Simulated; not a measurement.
# C2NH4F3, LDA: a self-consistent calculation at fixed positions

Program: an electronic-structure code (development build), plane waves with its own PAW datasets. The system is an isolated atom, molecule or cluster in a periodic box.

## Input

Lengths are in Å, energies in eV and positions fractional. Keys for the starting density, mixing and convergence are left out.

```yaml
crystal:
  lattice:
    - [11.614717, 0.0, 0.0]
    - [0.0, 11.869679, 0.0]
    - [0.0, 0.0, 10.865578]
  atoms:
    - { symbol: C, position: [0.454492586, 0.398839298, 0.464052514] }
    - { symbol: "N", position: [0.453918862, 0.518520344, 0.498507822] }
    - { symbol: C, position: [0.573538747, 0.551199398, 0.505558012] }
    - { symbol: H, position: [0.513229826, 0.374662046, 0.383280191] }
    - { symbol: F, position: [0.358558973, 0.350857068, 0.443087495] }
    - { symbol: H, position: [0.494123477, 0.358010601, 0.541879974] }
    - { symbol: H, position: [0.436675225, 0.557585669, 0.402223074] }
    - { symbol: H, position: [0.568833506, 0.649142932, 0.519268963] }
    - { symbol: F, position: [0.612417377, 0.503898412, 0.616719809] }
    - { symbol: F, position: [0.641441027, 0.536423653, 0.400662995] }
kpoints:
  mp_grid: { grid: [1, 1, 1], shift: [0.0, 0.0, 0.0] }
magnetization:
  spin_polarized: false
scf:
  occupations: { method: fixed }
  lower_state_search: "off"
hamiltonian:
  pseudopotentials: { kind: paw }
  xc: lda
basis:
  ecutwfc: 420
```

## Result

- Free energy: -3300.8334 eV per cell, -330.0833 eV per atom (its zero depends on the PAW datasets)
- Valence electrons: 38
- k-points at the start of the run: 1
- Spin: not polarised

Electrons near each atom are the smooth valence density's integral over a sphere (radii in Å: C 1.06, N 1.02, H 0.66, F 0.96). The spheres may overlap, only waves up to 11 Å⁻¹ are summed, and the values aren't ionic charges.

| Atom | Electrons |
|---|---|
| C 1 | 5.36 |
| N 2 | 5.36 |
| C 3 | 4.99 |
| H 4 | 0.82 |
| F 5 | 6.94 |
| H 6 | 0.90 |
| H 7 | 0.74 |
| H 8 | 0.79 |
| F 9 | 6.77 |
| F 10 | 6.77 |

Long-wave Fourier components of the smooth valence density, as its integral over the cell times exp(-iG·r), in electrons:

| h k l | d, Å | Re | Im |
|---|---|---|---|
| 0 1 0 | 11.870 | -32.0 | -4.71 |
| 1 0 0 | 11.615 | -29.2 | 3.75 |
| 0 0 1 | 10.866 | -32.8 | -3.30 |
| 1 1 0 | 8.302 | 18.1 | -2.40 |
| 1 -1 0 | 8.302 | 31.5 | -9.02 |
| 0 1 1 | 8.015 | 25.5 | 6.29 |
| 0 1 -1 | 8.015 | 29.2 | 2.49 |
| 1 0 1 | 7.935 | 23.3 | 0.00 |
| 1 0 -1 | 7.935 | 27.5 | -3.81 |
| 1 1 1 | 6.597 | -12.6 | 1.83 |
| 1 1 -1 | 6.597 | -18.1 | -0.42 |
| 1 -1 1 | 6.597 | -27.4 | 3.73 |
| 1 -1 -1 | 6.597 | -27.4 | 9.83 |
| 0 2 0 | 5.935 | 18.8 | 3.59 |

This state isn't known to be the ground state.
